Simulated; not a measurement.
# TaSe2Pb, a composed functional: a self-consistent calculation at fixed positions

Program: an electronic-structure code (development build), plane waves with its own PAW datasets. The cell is strained, with displaced atoms. It was generated, and needn't be a real material.

## Input

Lengths are in Å, energies in eV and positions fractional. Keys for the starting density, mixing and convergence are left out.

```yaml
crystal:
  lattice:
    - [3.384967, -0.007076, -0.011531]
    - [-1.698612, 2.976258, 0.020575]
    - [-0.031343, 0.04648, 9.170073]
  atoms:
    - { symbol: Ta, position: [0.340607, 0.664694, 0.497784] }
    - { symbol: Se, position: [0.979064, 0.991409, 0.309336] }
    - { symbol: Se, position: [0.02304, 0.963859, 0.69213] }
    - { symbol: Pb, position: [0.981106, 0.999796, 0.994306] }
kpoints:
  mp_grid: { grid: [6, 6, 2], shift: [0.0, 0.5, 0.0] }
magnetization:
  spin_polarized: false
scf:
  occupations: { method: gaussian, width: 0.1119 }
  lower_state_search: "off"
hamiltonian:
  pseudopotentials: { kind: paw }
  xc:
    exchange: { pbe: { weight: 1.0, kappa: 0.651, mu: 0.2781 } }
    correlation: pbe
basis:
  ecutwfc: 420
```

## Result

- Free energy: -32989.2360 eV per cell, -8247.3090 eV per atom (its zero depends on the PAW datasets)
- Energy extrapolated to zero smearing: -32989.2302 eV per cell
- Valence electrons: 59
- k-points at the start of the run: 36
- Spin: not polarised

Electrons near each atom are the smooth valence density's integral over a sphere (radii in Å: Ta 1.40, Se 1.40, Pb 1.40). The spheres may overlap, only waves up to 11 Å⁻¹ are summed, and the values aren't ionic charges.

| Atom | Electrons |
|---|---|
| Ta 1 | 11.21 |
| Se 2 | 15.21 |
| Se 3 | 15.19 |
| Pb 4 | 12.01 |

Long-wave Fourier components of the smooth valence density, as the integral over the cell of the density times exp(-iG·r), in electrons:

| h k l | d, Å | Re | Im |
|---|---|---|---|
| 0 0 1 | 9.170 | -10.0 | 0.34 |
| 0 0 2 | 4.585 | -0.05 | 1.18 |
| 0 0 3 | 3.057 | 20.8 | 0.26 |
| 0 1 0 | 2.973 | 25.4 | 8.59 |
| 1 -1 0 | 2.947 | 25.1 | 3.48 |
| 1 0 0 | 2.936 | 25.1 | -4.62 |
| 0 1 1 | 2.836 | 1.06 | -6.17 |
| 0 1 -1 | 2.819 | 4.22 | -6.30 |
| 1 -1 -1 | 2.814 | -1.98 | -3.17 |
| 1 0 -1 | 2.797 | 0.10 | 5.55 |
| 1 -1 1 | 2.797 | 6.66 | -3.78 |
| 1 0 1 | 2.796 | 5.24 | 6.16 |
| 0 1 2 | 2.506 | -9.61 | 3.03 |
| 1 -1 -2 | 2.491 | -6.97 | 6.30 |

This state isn't known to be the ground state.
